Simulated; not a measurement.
# Pt4Er4Ge8, a composed functional: a self-consistent calculation at fixed positions

Program: an electronic-structure code (development build), plane waves with its own PAW datasets. The cell matches entry 1526084 of the Crystallography Open Database, at 0.982 times its volume per atom.

## Input

Lengths are in Å, energies in eV and positions fractional. Keys for the starting density, mixing and convergence are left out.

```yaml
crystal:
  lattice:
    - [0.0, 0.0, 8.609452]
    - [4.247078, 0.0, 0.0]
    - [2.123539, 8.050861, -4.304726]
  atoms:
    - { symbol: Pt, position: [0.4006, 0.3534, 0.2932] }
    - { symbol: Pt, position: [0.1074, 0.6466, 0.7068] }
    - { symbol: Pt, position: [0.5994, 0.6466, 0.7068] }
    - { symbol: Pt, position: [0.8926, 0.3534, 0.2932] }
    - { symbol: Er, position: [0.6866, 0.8134, 0.3732] }
    - { symbol: Er, position: [0.3134, 0.1866, 0.6268] }
    - { symbol: Ge, position: [0.5848, 0.4152, 0.1696] }
    - { symbol: Ge, position: [0.4152, 0.5848, 0.8304] }
    - { symbol: Ge, position: [0.0753, 0.4247, 0.1506] }
    - { symbol: Ge, position: [0.9247, 0.5753, 0.8494] }
    - { symbol: Er, position: [0.2595, 0.0, 0.0] }
    - { symbol: Er, position: [0.7405, 0.0, 0.0] }
    - { symbol: Ge, position: [0.6324, 0.2091, 0.5818] }
    - { symbol: Ge, position: [0.0506, 0.7909, 0.4182] }
    - { symbol: Ge, position: [0.3676, 0.7909, 0.4182] }
    - { symbol: Ge, position: [0.9494, 0.2091, 0.5818] }
kpoints:
  mp_grid: { grid: [3, 5, 3], shift: [0.0, 0.5, 0.0] }
magnetization:
  spin_polarized: false
scf:
  occupations: { method: cold, width: 0.1501 }
  lower_state_search: "off"
hamiltonian:
  pseudopotentials: { kind: paw }
  xc: { exchange: rpw86, correlation: pbe }
basis:
  ecutwfc: 420
```

## Result

- Free energy: -133636.1610 eV per cell, -8352.2601 eV per atom (its zero depends on the PAW datasets)
- Energy extrapolated to zero smearing: -133636.2327 eV per cell
- Valence electrons: 272
- k-points at the start of the run: 16
- Spin: not polarised

Electrons near each atom are the smooth valence density's integral over a sphere (radii in Å: Pt 1.40, Er 1.40, Ge 1.40). The spheres may overlap, only waves up to 11 Å⁻¹ are summed, and the values aren't ionic charges.

| Atom | Electrons |
|---|---|
| Pt 1 | 17.42 |
| Pt 2 | 17.42 |
| Pt 3 | 17.42 |
| Pt 4 | 17.42 |
| Er 5 | 20.25 |
| Er 6 | 20.25 |
| Ge 7 | 13.56 |
| Ge 8 | 13.56 |
| Ge 9 | 13.12 |
| Ge 10 | 13.12 |
| Er 11 | 19.96 |
| Er 12 | 19.96 |
| Ge 13 | 13.29 |
| Ge 14 | 13.29 |
| Ge 15 | 13.29 |
| Ge 16 | 13.29 |

Long-wave Fourier components of the smooth valence density, as its integral over the cell times exp(-iG·r), in electrons:

| h k l | d, Å | Re | Im |
|---|---|---|---|
| 0 0 1 | 8.051 | -23.2 | 0.00 |
| 1 0 0 | 7.592 | -11.3 | 0.00 |
| 1 0 -1 | 7.592 | -11.3 | 0.00 |
| 1 0 1 | 4.555 | 19.1 | 0.00 |
| 1 0 -2 | 4.555 | 19.1 | 0.00 |
| 2 0 -1 | 4.305 | -28.1 | 0.00 |
| 0 1 0 | 4.107 | -13.2 | 0.00 |
| 0 1 1 | 4.107 | -13.2 | 0.00 |
| 0 0 2 | 4.025 | -8.83 | 0.00 |
| 1 1 0 | 3.809 | -10.2 | 0.00 |
| 1 -1 -1 | 3.809 | -10.2 | 0.00 |
| 2 0 0 | 3.796 | -3.40 | 0.00 |
| 2 0 -2 | 3.796 | -3.40 | 0.00 |
| 1 1 1 | 3.443 | -2.00 | 0.00 |

A later search on this cell and these settings reached a state 1.1 meV per atom lower, so the state above isn't the ground state.
